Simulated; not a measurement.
# O6Sn2Mn2, LDA: a self-consistent calculation at fixed positions

Program: an electronic-structure code (development build), plane waves with its own PAW datasets. The cell is a known structure type with other elements put in, at an estimated volume. It was generated, and needn't be a real material.

## Input

Lengths are in Å, energies in eV and positions fractional. Keys for the starting density, mixing and convergence are left out.

```yaml
crystal:
  lattice:
    - [5.06167015, 0.0, 0.0]
    - [0.0, 8.9173537, 0.0]
    - [0.0, 0.0, 3.10367587]
  atoms:
    - { symbol: O, position: [0.2836, 0.083, 0.5] }
    - { symbol: O, position: [0.7164, 0.917, 0.5] }
    - { symbol: O, position: [0.2836, 0.417, 0.5] }
    - { symbol: O, position: [0.7164, 0.583, 0.5] }
    - { symbol: Sn, position: [0.0744, 0.25, 0.5] }
    - { symbol: Sn, position: [0.9256, 0.75, 0.5] }
    - { symbol: O, position: [0.864, 0.25, 0.0] }
    - { symbol: O, position: [0.136, 0.75, 0.0] }
    - { symbol: Mn, position: [0.5, 0.0, 0.0] }
    - { symbol: Mn, position: [0.5, 0.5, 0.0] }
kpoints:
  mp_grid: { grid: [4, 2, 6], shift: [0.0, 0.0, 0.0] }
magnetization:
  spin_polarized: false
scf:
  occupations: { method: fermi_dirac }
  lower_state_search: "off"
hamiltonian:
  pseudopotentials: { kind: paw }
  xc: lda
basis:
  ecutwfc: 420
```

## Result

- Free energy: -22764.4291 eV per cell, -2276.4429 eV per atom (its zero depends on the PAW datasets)
- Energy extrapolated to zero smearing: -22764.0919 eV per cell
- Valence electrons: 94
- k-points at the start of the run: 24
- Spin: not polarised

Electrons near each atom are the smooth valence density's integral over a sphere (radii in Å: O 0.95, Sn 1.40, Mn 1.40). The spheres may overlap, only waves up to 11 Å⁻¹ are summed, and the values aren't ionic charges.

| Atom | Electrons |
|---|---|
| O 1 | 5.74 |
| O 2 | 5.74 |
| O 3 | 5.74 |
| O 4 | 5.74 |
| Sn 5 | 13.66 |
| Sn 6 | 13.66 |
| O 7 | 5.77 |
| O 8 | 5.77 |
| Mn 9 | 14.47 |
| Mn 10 | 14.47 |

Long-wave Fourier components of the smooth valence density, as its integral over the cell times exp(-iG·r), in electrons:

| h k l | d, Å | Re | Im |
|---|---|---|---|
| 1 0 0 | 5.062 | -3.46 | 0.00 |
| 0 2 0 | 4.459 | 4.04 | 0.00 |
| 1 1 0 | 4.402 | -11.6 | 0.00 |
| 1 -1 0 | 4.402 | 11.6 | 0.00 |
| 1 2 0 | 3.346 | -45.7 | 0.00 |
| 1 -2 0 | 3.346 | -45.7 | 0.00 |
| 0 0 1 | 3.104 | -4.50 | 0.00 |
| 1 0 1 | 2.646 | -23.2 | 0.00 |
| 1 0 -1 | 2.646 | -23.2 | 0.00 |
| 1 3 0 | 2.563 | -15.2 | 0.00 |
| 1 -3 0 | 2.563 | 15.2 | 0.00 |
| 0 2 1 | 2.547 | 16.7 | 0.00 |
| 0 2 -1 | 2.547 | 16.7 | 0.00 |
| 1 1 1 | 2.537 | 20.0 | 0.00 |

This state isn't known to be the ground state.
